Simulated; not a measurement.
# B3N6NaSr4, a composed functional: a self-consistent calculation at fixed positions

Program: an electronic-structure code (development build), plane waves with its own PAW datasets. The cell matches entry 8103450 of the Crystallography Open Database, at 0.984 times its volume per atom.

## Input

Lengths are in Å, energies in eV and positions fractional. Keys for the starting density, mixing and convergence are left out.

```yaml
crystal:
  lattice:
    - [-3.763356, 3.763356, 3.763356]
    - [3.763356, -3.763356, 3.763356]
    - [3.763356, 3.763356, -3.763356]
  atoms:
    - { symbol: B, position: [0.0, 0.5, 0.5] }
    - { symbol: B, position: [0.5, 0.0, 0.5] }
    - { symbol: B, position: [0.5, 0.5, 0.0] }
    - { symbol: "N", position: [0.0, 0.325, 0.325] }
    - { symbol: "N", position: [0.325, 0.0, 0.325] }
    - { symbol: "N", position: [0.0, 0.675, 0.675] }
    - { symbol: "N", position: [0.675, 0.0, 0.675] }
    - { symbol: "N", position: [0.325, 0.325, 0.0] }
    - { symbol: "N", position: [0.675, 0.675, 0.0] }
    - { symbol: Na, position: [0.0, 0.0, 0.0] }
    - { symbol: Sr, position: [0.5, 0.5, 0.5] }
    - { symbol: Sr, position: [0.5, 0.0, 0.0] }
    - { symbol: Sr, position: [0.0, 0.0, 0.5] }
    - { symbol: Sr, position: [0.0, 0.5, 0.0] }
kpoints:
  mp_grid: { grid: [4, 4, 4], shift: [0.5, 0.5, 0.5] }
magnetization:
  spin_polarized: false
scf:
  occupations: { method: fermi_dirac }
  lower_state_search: "off"
hamiltonian:
  pseudopotentials: { kind: paw }
  xc:
    exchange: { pbe: { weight: 1.0, kappa: 0.583, mu: 0.1102 } }
    correlation: pbe
basis:
  ecutwfc: 420
```

## Result

- Free energy: -18097.2606 eV per cell, -1292.6615 eV per atom (its zero depends on the PAW datasets)
- Energy extrapolated to zero smearing: -18097.2606 eV per cell
- Valence electrons: 88
- k-points at the start of the run: 6
- Spin: not polarised

Electrons near each atom are the smooth valence density's integral over a sphere (radii in Å: B 1.15, N 1.02, Na 1.40, Sr 1.40). The spheres may overlap, only waves up to 11 Å⁻¹ are summed, and the values aren't ionic charges.

| Atom | Electrons |
|---|---|
| B 1 | 4.60 |
| B 2 | 4.60 |
| B 3 | 4.60 |
| N 4 | 5.08 |
| N 5 | 5.08 |
| N 6 | 5.08 |
| N 7 | 5.08 |
| N 8 | 5.08 |
| N 9 | 5.08 |
| Na 10 | 8.54 |
| Sr 11 | 8.07 |
| Sr 12 | 8.07 |
| Sr 13 | 8.07 |
| Sr 14 | 8.07 |

Long-wave Fourier components of the smooth valence density, as its integral over the cell times exp(-iG·r), in electrons:

| h k l | d, Å | Re | Im |
|---|---|---|---|
| 0 0 1 | 5.322 | 6.66 | 0.00 |
| 0 1 0 | 5.322 | 6.66 | 0.00 |
| 0 1 -1 | 5.322 | 6.66 | 0.00 |
| 1 0 0 | 5.322 | 6.66 | 0.00 |
| 1 0 -1 | 5.322 | 6.66 | 0.00 |
| 1 -1 0 | 5.322 | 6.66 | 0.00 |
| 1 1 -1 | 3.763 | 0.53 | 0.00 |
| 1 -1 1 | 3.763 | 0.53 | 0.00 |
| 1 -1 -1 | 3.763 | 0.53 | 0.00 |
| 0 1 1 | 3.073 | -5.44 | 0.00 |
| 0 1 -2 | 3.073 | -5.44 | 0.00 |
| 0 2 -1 | 3.073 | -5.44 | 0.00 |
| 1 0 1 | 3.073 | -5.44 | 0.00 |
| 1 0 -2 | 3.073 | -5.44 | 0.00 |

This state isn't known to be the ground state.
